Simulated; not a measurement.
# Er4As4Te4, r2SCAN: a self-consistent calculation at fixed positions

Program: an electronic-structure code (development build), plane waves with its own PAW datasets. The cell matches entry 4321154 of the Crystallography Open Database, at 0.971 times its volume per atom.

## Input

Lengths are in Å, energies in eV and positions fractional. Keys for the starting density, mixing and convergence are left out.

```yaml
crystal:
  lattice:
    - [7.37439459, 0.0, 0.0]
    - [0.0, 3.96829918, 0.0]
    - [0.0, 0.0, 9.65905289]
  atoms:
    - { symbol: Er, position: [0.23099, 0.25, 0.34094] }
    - { symbol: Er, position: [0.26901, 0.75, 0.84094] }
    - { symbol: Er, position: [0.73099, 0.25, 0.15906] }
    - { symbol: Er, position: [0.76901, 0.75, 0.65906] }
    - { symbol: As, position: [0.09734, 0.25, 0.03964] }
    - { symbol: As, position: [0.40266, 0.75, 0.53964] }
    - { symbol: As, position: [0.59734, 0.25, 0.46036] }
    - { symbol: As, position: [0.90266, 0.75, 0.96036] }
    - { symbol: Te, position: [0.08404, 0.25, 0.64834] }
    - { symbol: Te, position: [0.41596, 0.75, 0.14834] }
    - { symbol: Te, position: [0.58404, 0.25, 0.85166] }
    - { symbol: Te, position: [0.91596, 0.75, 0.35166] }
kpoints:
  mp_grid: { grid: [3, 5, 2], shift: [0.5, 0.5, 0.0] }
magnetization:
  spin_polarized: false
scf:
  occupations: { method: gaussian, width: 0.247 }
  lower_state_search: standard
hamiltonian:
  pseudopotentials: { kind: paw }
  xc: r2scan
basis:
  ecutwfc: 500
```

## Result

- Free energy: -95838.4022 eV per cell, -7986.5335 eV per atom (its zero depends on the PAW datasets)
- Energy extrapolated to zero smearing: -95837.6779 eV per cell
- Valence electrons: 212
- k-points at the start of the run: 12
- Spin: not polarised

Electrons near each atom are the smooth valence density's integral over a sphere (radii in Å: Er 1.40, As 1.40, Te 1.40). The spheres may overlap, only waves up to 11 Å⁻¹ are summed, and the values aren't ionic charges.

| Atom | Electrons |
|---|---|
| Er 1 | 20.00 |
| Er 2 | 20.00 |
| Er 3 | 20.00 |
| Er 4 | 20.00 |
| As 5 | 14.09 |
| As 6 | 14.09 |
| As 7 | 14.09 |
| As 8 | 14.09 |
| Te 9 | 14.28 |
| Te 10 | 14.28 |
| Te 11 | 14.28 |
| Te 12 | 14.28 |

Long-wave Fourier components of the smooth valence density, as its integral over the cell times exp(-iG·r), in electrons:

| h k l | d, Å | Re | Im |
|---|---|---|---|
| 1 0 1 | 5.861 | 9.08 | 0.00 |
| 1 0 -1 | 5.861 | 9.08 | 0.00 |
| 0 0 2 | 4.830 | -0.77 | 0.00 |
| 1 0 2 | 4.040 | 26.0 | 0.00 |
| 1 0 -2 | 4.040 | -26.0 | 0.00 |
| 2 0 0 | 3.687 | -26.1 | 0.00 |
| 0 1 1 | 3.671 | -30.5 | 0.00 |
| 0 1 -1 | 3.671 | 30.5 | 0.00 |
| 2 0 1 | 3.445 | 6.94 | 0.00 |
| 2 0 -1 | 3.445 | -6.94 | 0.00 |
| 1 1 1 | 3.286 | 21.3 | 0.00 |
| 1 1 -1 | 3.286 | 21.3 | 0.00 |
| 1 -1 1 | 3.286 | -21.3 | 0.00 |
| 1 -1 -1 | 3.286 | -21.3 | 0.00 |

This state isn't known to be the ground state.
